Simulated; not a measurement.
# SnPd2Tb, PBE: a self-consistent calculation at fixed positions

Program: an electronic-structure code (development build), plane waves with its own PAW datasets. The cell is strained, with displaced atoms. It was generated, and needn't be a real material.

## Input

Lengths are in Å, energies in eV and positions fractional. Keys for the starting density, mixing and convergence are left out.

```yaml
crystal:
  lattice:
    - [-0.008725, 3.360305, 3.343934]
    - [3.330626, 0.000207, 3.335002]
    - [3.37861, 3.399356, -0.047776]
  atoms:
    - { symbol: Sn, position: [0.006168, 0.988629, 0.018783] }
    - { symbol: Pd, position: [0.283836, 0.279762, 0.204748] }
    - { symbol: Pd, position: [0.753793, 0.703188, 0.759844] }
    - { symbol: Tb, position: [0.48469, 0.489589, 0.50554] }
kpoints:
  mp_grid: { grid: [5, 5, 5], shift: [0.5, 0.5, 0.5] }
magnetization:
  spin_polarized: false
scf:
  occupations: { method: fermi_dirac }
  lower_state_search: "off"
hamiltonian:
  pseudopotentials: { kind: paw }
  xc: pbe
basis:
  ecutwfc: 420
```

## Result

- Free energy: -29911.4889 eV per cell, -7477.8722 eV per atom (its zero depends on the PAW datasets)
- Energy extrapolated to zero smearing: -29911.0583 eV per cell
- Valence electrons: 69
- k-points at the start of the run: 63
- Spin: not polarised

Electrons near each atom are the smooth valence density's integral over a sphere (radii in Å: Sn 1.40, Pd 1.40, Tb 1.40). The spheres may overlap, only waves up to 11 Å⁻¹ are summed, and the values aren't ionic charges.

| Atom | Electrons |
|---|---|
| Sn 1 | 12.33 |
| Pd 2 | 17.37 |
| Pd 3 | 17.35 |
| Tb 4 | 17.02 |

Long-wave Fourier components of the smooth valence density, as its integral over the cell times exp(-iG·r), in electrons:

| h k l | d, Å | Re | Im |
|---|---|---|---|
| 0 0 1 | 3.940 | 0.75 | -0.15 |
| 1 0 0 | 3.880 | -6.45 | -1.40 |
| 1 1 1 | 3.866 | 0.59 | -2.38 |
| 0 1 0 | 3.866 | -10.5 | -0.55 |
| 1 0 1 | 3.379 | -3.86 | -0.45 |
| 1 1 0 | 3.363 | -2.49 | 3.89 |
| 0 1 1 | 3.358 | -3.41 | -4.19 |
| 0 1 -1 | 2.397 | 33.0 | 1.18 |
| 1 0 -1 | 2.397 | 33.5 | -2.38 |
| 1 1 2 | 2.396 | 34.3 | 2.52 |
| 2 1 1 | 2.370 | 33.4 | 0.00 |
| 1 -1 0 | 2.369 | 33.8 | -3.55 |
| 1 2 1 | 2.357 | 32.4 | 3.39 |
| 1 0 2 | 2.052 | -6.56 | -2.09 |

This state isn't known to be the ground state.
